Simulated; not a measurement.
# ICsS2, a composed functional: a self-consistent calculation at fixed positions

Program: an electronic-structure code (development build), plane waves with its own PAW datasets. The cell is a known structure type with other elements put in, at an estimated volume. It was generated, and needn't be a real material.

## Input

Lengths are in Å, energies in eV and positions fractional. Keys for the starting density, mixing and convergence are left out.

```yaml
crystal:
  lattice:
    - [5.369638, 0.0, 0.0]
    - [1.7774, 5.066939, 0.0]
    - [1.7774, 1.260093, 4.907755]
  atoms:
    - { symbol: I, position: [0.5, 0.5, 0.5] }
    - { symbol: Cs, position: [0.0, 0.0, 0.0] }
    - { symbol: S, position: [0.2913, 0.2913, 0.2913] }
    - { symbol: S, position: [0.7087, 0.7087, 0.7087] }
kpoints:
  mp_grid: { grid: [4, 4, 4], shift: [0.0, 0.0, 0.0] }
magnetization:
  spin_polarized: false
scf:
  occupations: { method: gaussian, width: 0.2968 }
  lower_state_search: "off"
hamiltonian:
  pseudopotentials: { kind: paw }
  xc: { exchange: { rpw86: 0.2, b88: 0.8 }, correlation: pbe }
basis:
  ecutwfc: 420
```

## Result

- Free energy: -15056.7238 eV per cell, -3764.1810 eV per atom (its zero depends on the PAW datasets)
- Energy extrapolated to zero smearing: -15056.5874 eV per cell
- Valence electrons: 38
- k-points at the start of the run: 13
- Spin: not polarised

Electrons near each atom are the smooth valence density's integral over a sphere (radii in Å: I 1.40, Cs 1.40, S 1.32). The spheres may overlap, only waves up to 11 Å⁻¹ are summed, and the values aren't ionic charges.

| Atom | Electrons |
|---|---|
| I 1 | 14.98 |
| Cs 2 | 6.70 |
| S 3 | 5.11 |
| S 4 | 5.11 |

Long-wave Fourier components of the smooth valence density, as its integral over the cell times exp(-iG·r), in electrons:

| h k l | d, Å | Re | Im |
|---|---|---|---|
| 0 1 0 | 4.908 | -10.1 | 0.00 |
| 0 0 1 | 4.908 | -10.1 | 0.00 |
| 1 0 0 | 4.908 | -10.1 | 0.00 |
| 0 1 1 | 4.004 | 10.3 | 0.00 |
| 1 1 0 | 4.004 | 10.3 | 0.00 |
| 1 0 1 | 4.004 | 10.3 | 0.00 |
| 1 1 1 | 3.997 | -2.22 | 0.00 |
| 0 1 -1 | 3.106 | 18.9 | 0.00 |
| 1 0 -1 | 3.106 | 18.9 | 0.00 |
| 1 -1 0 | 3.106 | 18.9 | 0.00 |
| 1 -1 -1 | 2.624 | -7.67 | 0.00 |
| 1 1 -1 | 2.624 | -7.67 | 0.00 |
| 1 -1 1 | 2.624 | -7.67 | 0.00 |
| 1 1 2 | 2.618 | 13.1 | 0.00 |

This state isn't known to be the ground state.
